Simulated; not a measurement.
# LiBC4N4Fe2As4, a composed functional +U: a self-consistent calculation at fixed positions

Program: an electronic-structure code (development build), plane waves with its own PAW datasets. The cell is a stack of two films. It was generated, and needn't be a real material.

## Input

Lengths are in Å, energies in eV and positions fractional. Keys for the starting density, mixing and convergence are left out.

```yaml
crystal:
  lattice:
    - [5.400618, 0.040192, 0.027698]
    - [0.042744, 5.835353, 0.059772]
    - [0.04695, 0.095271, 9.17355]
  atoms:
    - { symbol: Li, position: [0.45519, 0.88927, 0.517155], spin: 0.0 }
    - { symbol: B, position: [0.948048, 0.392376, 0.229233], spin: 0.0 }
    - { symbol: C, position: [0.783834, 0.553273, 0.324343], spin: 0.0 }
    - { symbol: C, position: [0.119796, 0.553535, 0.132094], spin: 0.0 }
    - { symbol: C, position: [0.118712, 0.216333, 0.324373], spin: 0.0 }
    - { symbol: C, position: [0.772222, 0.219128, 0.132015], spin: 0.0 }
    - { symbol: "N", position: [0.661519, 0.676676, 0.398315], spin: 0.0 }
    - { symbol: "N", position: [0.237743, 0.669817, 0.060753], spin: 0.0 }
    - { symbol: "N", position: [0.239544, 0.096266, 0.393242], spin: 0.0 }
    - { symbol: "N", position: [0.662069, 0.098422, 0.066163], spin: 0.0 }
    - { symbol: Fe, position: [0.09572, 0.768113, 0.715411], spin: 4.0 }
    - { symbol: Fe, position: [0.593488, 0.276249, 0.883216], spin: 4.0 }
    - { symbol: As, position: [0.269786, 0.143717, 0.713375], spin: 0.0 }
    - { symbol: As, position: [0.912282, 0.408187, 0.718911], spin: 0.0 }
    - { symbol: As, position: [0.774738, 0.91214, 0.879376], spin: 0.0 }
    - { symbol: As, position: [0.414282, 0.639357, 0.875556], spin: 0.0 }
kpoints:
  mp_grid: { grid: [4, 3, 2], shift: [0.0, 0.5, 0.5] }
magnetization:
  spin_polarized: true
scf:
  occupations: { method: fermi_dirac }
hamiltonian:
  pseudopotentials: { kind: paw }
  xc:
    exchange: { pbe: { weight: 1.0, kappa: 1.023, mu: 0.2145 } }
    correlation: pbe
  hubbard:
    projectors: all-electron-ortho-atomic
    sites: [{ species: Fe, l: d, u_eff: 1.6 }]
basis:
  ecutwfc: 420
```

## Result

- Free energy: -31280.2152 eV per cell, -1955.0135 eV per atom (its zero depends on the PAW datasets)
- Energy extrapolated to zero smearing: -31280.1465 eV per cell
- Valence electrons: 134
- k-points at the start of the run: 12
- Spin: collinear
- Total spin moment of the cell: about 4.2 μB

Electrons near each atom are the smooth valence density's integral over a sphere (radii in Å: Li 1.40, B 1.15, C 1.06, N 1.02, Fe 1.40, As 1.40). The spheres may overlap, only waves up to 11 Å⁻¹ are summed, and the values aren't ionic charges. The spin moments are the program's own, from other spheres that don't overlap.

| Atom | Electrons | Spin moment, μB |
|---|---|---|
| Li 1 | 3.02 | 0.00 |
| B 2 | 3.82 | 0.00 |
| C 3 | 4.65 | 0.00 |
| C 4 | 4.86 | 0.00 |
| C 5 | 4.82 | 0.00 |
| C 6 | 4.87 | 0.00 |
| N 7 | 5.22 | 0.00 |
| N 8 | 5.46 | 0.00 |
| N 9 | 5.36 | 0.00 |
| N 10 | 5.55 | -0.01 |
| Fe 11 | 15.67 | 2.50 |
| Fe 12 | 15.98 | 1.93 |
| As 13 | 14.09 | -0.07 |
| As 14 | 14.11 | -0.12 |
| As 15 | 14.15 | -0.06 |
| As 16 | 14.31 | -0.03 |

Long-wave Fourier components of the smooth valence density, as its integral over the cell times exp(-iG·r), in electrons:

| h k l | d, Å | Re | Im |
|---|---|---|---|
| 0 0 1 | 9.172 | 23.0 | 48.9 |
| 0 1 0 | 5.834 | -2.53 | -1.99 |
| 1 0 0 | 5.400 | 1.99 | 0.69 |
| 0 1 1 | 4.969 | -5.06 | 3.00 |
| 0 1 -1 | 4.877 | 0.63 | -2.74 |
| 1 0 1 | 4.674 | -10.2 | 15.4 |
| 1 0 -1 | 4.633 | -21.7 | 12.7 |
| 0 0 2 | 4.586 | -28.9 | 22.4 |
| 1 1 0 | 3.992 | 4.60 | 3.26 |
| 1 -1 0 | 3.934 | -12.5 | -8.38 |
| 1 1 1 | 3.689 | 12.2 | 36.6 |
| 0 1 2 | 3.642 | 2.52 | 7.29 |
| 1 1 -1 | 3.632 | 31.2 | 21.3 |
| 1 -1 -1 | 3.624 | -22.7 | 20.1 |

This state isn't known to be the ground state.
